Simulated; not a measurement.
# K2F6RuNa, PBE +U: a self-consistent calculation at fixed positions

Program: an electronic-structure code (development build), plane waves with its own PAW datasets. The cell is disordered. It was generated, and needn't be a real material.

## Input

Lengths are in Å, energies in eV and positions fractional. Keys for the starting density, mixing and convergence are left out.

```yaml
crystal:
  lattice:
    - [4.886325, -0.775732, 0.255066]
    - [-0.251767, 5.146842, 0.826431]
    - [-0.893612, -0.33678, 6.053364]
  symmetry: { detect: false, time_reversal: true }
  atoms:
    - { symbol: K, position: [0.782909, 0.886528, 0.015019] }
    - { symbol: K, position: [0.429785, 0.393045, 0.369825] }
    - { symbol: F, position: [0.480238, 0.927979, 0.565235] }
    - { symbol: F, position: [0.923057, 0.120554, 0.366644] }
    - { symbol: F, position: [0.816263, 0.792759, 0.42335] }
    - { symbol: F, position: [0.123081, 0.098455, 0.724814] }
    - { symbol: F, position: [0.736995, 0.155659, 0.643702] }
    - { symbol: F, position: [0.097043, 0.331234, 0.033712] }
    - { symbol: Ru, position: [0.487971, 0.345241, 0.877594], spin: 2.0 }
    - { symbol: Na, position: [0.022885, 0.554793, 0.6944] }
kpoints:
  mp_grid: { grid: [4, 4, 3], shift: [0.0, 0.5, 0.0] }
magnetization:
  spin_polarized: true
scf:
  occupations: { method: methfessel_paxton, width: 0.0255 }
  lower_state_search: standard
hamiltonian:
  pseudopotentials: { kind: paw }
  xc: pbe
  hubbard:
    projectors: all-electron-ortho-atomic
    sites: [{ species: Ru, l: d, u_eff: 3.39 }]
basis:
  ecutwfc: 420
```

## Result

- Free energy: -15281.2556 eV per cell, -1528.1256 eV per atom (its zero depends on the PAW datasets)
- Energy extrapolated to zero smearing: -15281.2556 eV per cell
- Valence electrons: 85
- k-points at the start of the run: 24
- Spin: collinear
- Total spin moment of the cell: about 3.0 μB

Electrons near each atom are the smooth valence density's integral over a sphere (radii in Å: K 1.40, F 0.96, Ru 1.40, Na 1.40). The spheres may overlap, only waves up to 11 Å⁻¹ are summed, and the values aren't ionic charges. The spin moments are the program's own, from other spheres that don't overlap.

| Atom | Electrons | Spin moment, μB |
|---|---|---|
| K 1 | 7.92 | 0.01 |
| K 2 | 7.91 | 0.01 |
| F 3 | 6.60 | -0.41 |
| F 4 | 6.58 | 0.48 |
| F 5 | 6.63 | 0.36 |
| F 6 | 6.68 | 0.03 |
| F 7 | 6.64 | -0.37 |
| F 8 | 6.68 | 0.04 |
| Ru 9 | 14.69 | 2.00 |
| Na 10 | 8.37 | 0.00 |

Eigenvalues of the Hubbard occupation matrices (spin up; spin down):

- Ru 9 4d: 0.94 0.98 0.99 0.99 1.00; 0.03 0.05 0.15 0.96 0.99

Long-wave Fourier components of the smooth valence density, as its integral over the cell times exp(-iG·r), in electrons:

| h k l | d, Å | Re | Im |
|---|---|---|---|
| 0 0 1 | 6.079 | -5.61 | 16.1 |
| 0 1 0 | 5.097 | 3.14 | -18.3 |
| 1 0 0 | 4.850 | 1.37 | 7.89 |
| 0 1 1 | 4.102 | -2.79 | -9.29 |
| 1 0 -1 | 3.917 | -5.47 | -2.99 |
| 1 -1 0 | 3.895 | 14.7 | 6.68 |
| 0 1 -1 | 3.735 | -16.2 | -6.04 |
| 1 0 1 | 3.677 | 2.70 | -6.95 |
| 1 -1 -1 | 3.482 | -0.04 | 9.22 |
| 1 1 0 | 3.226 | -4.56 | 15.8 |
| 1 -1 1 | 3.108 | 17.5 | -11.9 |
| 0 0 2 | 3.039 | 4.56 | 6.34 |
| 1 1 1 | 2.870 | -2.64 | 1.44 |
| 1 1 -1 | 2.830 | -0.50 | 5.18 |

This state isn't known to be the ground state.
